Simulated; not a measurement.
# Ag8Se4, PBE: a self-consistent calculation at fixed positions

Program: an electronic-structure code (development build), plane waves with its own PAW datasets. The cell is a known structure type with other elements put in, then strained and with its atoms displaced. It was generated, and needn't be a real material.

## Input

Lengths are in Å, energies in eV and positions fractional. Keys for the starting density, mixing and convergence are left out.

```yaml
crystal:
  lattice:
    - [4.164736, 0.034659, 0.033332]
    - [0.048718, 5.794255, 0.049051]
    - [-0.475507, 0.063321, 8.077718]
  atoms:
    - { symbol: Ag, position: [0.752333, 0.037196, 0.29213] }
    - { symbol: Ag, position: [0.75022, 0.53546, 0.205556] }
    - { symbol: Ag, position: [0.266797, 0.964373, 0.70938] }
    - { symbol: Ag, position: [0.236057, 0.472553, 0.79907] }
    - { symbol: Ag, position: [0.259971, 0.29641, 0.43014] }
    - { symbol: Ag, position: [0.256103, 0.796176, 0.072805] }
    - { symbol: Ag, position: [0.726357, 0.712502, 0.566343] }
    - { symbol: Ag, position: [0.755787, 0.195271, 0.933505] }
    - { symbol: Se, position: [0.207121, 0.266018, 0.110528] }
    - { symbol: Se, position: [0.290026, 0.767586, 0.394286] }
    - { symbol: Se, position: [0.793753, 0.733199, 0.890684] }
    - { symbol: Se, position: [0.731378, 0.235233, 0.61785] }
kpoints:
  mp_grid: { grid: [4, 3, 3], shift: [0.5, 0.5, 0.0] }
magnetization:
  spin_polarized: false
scf:
  occupations: { method: fermi_dirac }
  lower_state_search: "off"
hamiltonian:
  pseudopotentials: { kind: paw }
  xc: pbe
basis:
  ecutwfc: 420
```

## Result

- Free energy: -82597.0444 eV per cell, -6883.0870 eV per atom (its zero depends on the PAW datasets)
- Energy extrapolated to zero smearing: -82597.0293 eV per cell
- Valence electrons: 216
- k-points at the start of the run: 18
- Spin: not polarised

Electrons near each atom are the smooth valence density's integral over a sphere (radii in Å: Ag 1.40, Se 1.40). The spheres may overlap, only waves up to 11 Å⁻¹ are summed, and the values aren't ionic charges.

| Atom | Electrons |
|---|---|
| Ag 1 | 18.14 |
| Ag 2 | 18.16 |
| Ag 3 | 18.15 |
| Ag 4 | 18.16 |
| Ag 5 | 18.26 |
| Ag 6 | 18.30 |
| Ag 7 | 18.37 |
| Ag 8 | 18.33 |
| Se 9 | 15.33 |
| Se 10 | 15.39 |
| Se 11 | 15.32 |
| Se 12 | 15.26 |

Long-wave Fourier components of the smooth valence density, as the integral over the cell of the density times exp(-iG·r), in electrons:

| h k l | d, Å | Re | Im |
|---|---|---|---|
| 0 0 1 | 8.080 | 1.25 | -0.32 |
| 0 1 0 | 5.793 | 1.47 | 1.16 |
| 0 1 1 | 4.746 | -5.43 | -0.17 |
| 0 1 -1 | 4.671 | -4.03 | -1.27 |
| 1 0 0 | 4.159 | -1.05 | 0.30 |
| 0 0 2 | 4.040 | -3.07 | 0.29 |
| 1 0 -1 | 3.777 | 11.6 | -0.32 |
| 1 0 1 | 3.623 | 12.4 | 0.52 |
| 1 1 0 | 3.407 | -1.77 | -2.81 |
| 1 -1 0 | 3.351 | -3.72 | 5.50 |
| 0 1 2 | 3.340 | 0.06 | 0.53 |
| 0 1 -2 | 3.288 | -0.12 | 1.99 |
| 1 1 -1 | 3.176 | 13.7 | 3.04 |
| 1 -1 -1 | 3.152 | -14.1 | 2.28 |

This state isn't known to be the ground state.
